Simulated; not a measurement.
# O4As2Hg, revPBE: a self-consistent calculation at fixed positions

Program: an electronic-structure code (development build), plane waves with its own PAW datasets. The cell is a crystal's, with a point defect. It was generated, and needn't be a real material.

## Input

Lengths are in Å, energies in eV and positions fractional. Keys for the starting density, mixing and convergence are left out.

```yaml
crystal:
  lattice:
    - [2.149604, 3.776148, 0.001776]
    - [-2.078952, 3.735357, 0.024396]
    - [-2.138739, 1.255726, 7.142221]
  atoms:
    - { symbol: O, position: [0.004729, 0.988555, 0.999007] }
    - { symbol: As, position: [0.097181, 0.830174, 0.265935] }
    - { symbol: As, position: [0.901566, 0.196181, 0.728673] }
    - { symbol: O, position: [0.389579, 0.230449, 0.165578] }
    - { symbol: O, position: [0.622361, 0.762791, 0.839797] }
    - { symbol: O, position: [0.20601, 0.586062, 0.615504] }
    - { symbol: Hg, position: [0.783029, 0.431809, 0.366875] }
kpoints:
  mp_grid: { grid: [5, 5, 3], shift: [0.0, 0.0, 0.5] }
magnetization:
  spin_polarized: false
scf:
  occupations: { method: fermi_dirac }
  lower_state_search: "off"
hamiltonian:
  pseudopotentials: { kind: paw }
  xc: revpbe
basis:
  ecutwfc: 420
```

## Result

- Free energy: -25806.1899 eV per cell, -3686.5986 eV per atom (its zero depends on the PAW datasets)
- Energy extrapolated to zero smearing: -25806.0517 eV per cell
- Valence electrons: 74
- k-points at the start of the run: 38
- Spin: not polarised

Electrons near each atom are the smooth valence density's integral over a sphere (radii in Å: O 0.95, As 1.40, Hg 1.40). The spheres may overlap, only waves up to 11 Å⁻¹ are summed, and the values aren't ionic charges.

| Atom | Electrons |
|---|---|
| O 1 | 5.56 |
| As 2 | 14.01 |
| As 3 | 13.58 |
| O 4 | 5.30 |
| O 5 | 5.25 |
| O 6 | 5.35 |
| Hg 7 | 18.69 |

Long-wave Fourier components of the smooth valence density, as its integral over the cell times exp(-iG·r), in electrons:

| h k l | d, Å | Re | Im |
|---|---|---|---|
| 0 0 1 | 7.126 | -7.87 | -9.74 |
| 1 1 0 | 3.694 | 21.0 | -10.4 |
| 1 0 0 | 3.656 | 19.8 | 9.38 |
| 0 1 1 | 3.610 | 21.5 | 7.91 |
| 0 0 2 | 3.563 | -21.4 | 8.69 |
| 1 1 1 | 3.551 | -0.94 | 3.81 |
| 1 0 -1 | 3.515 | 0.64 | -4.73 |
| 0 1 0 | 3.445 | -2.30 | -3.58 |
| 1 1 -1 | 3.062 | -6.93 | 7.74 |
| 1 0 1 | 3.042 | -8.02 | -6.17 |
| 0 1 2 | 3.034 | -7.78 | -5.80 |
| 1 1 2 | 2.831 | 9.38 | 3.80 |
| 1 0 -2 | 2.812 | 9.85 | -2.58 |
| 0 1 -1 | 2.761 | 8.59 | -1.46 |

This state isn't known to be the ground state.
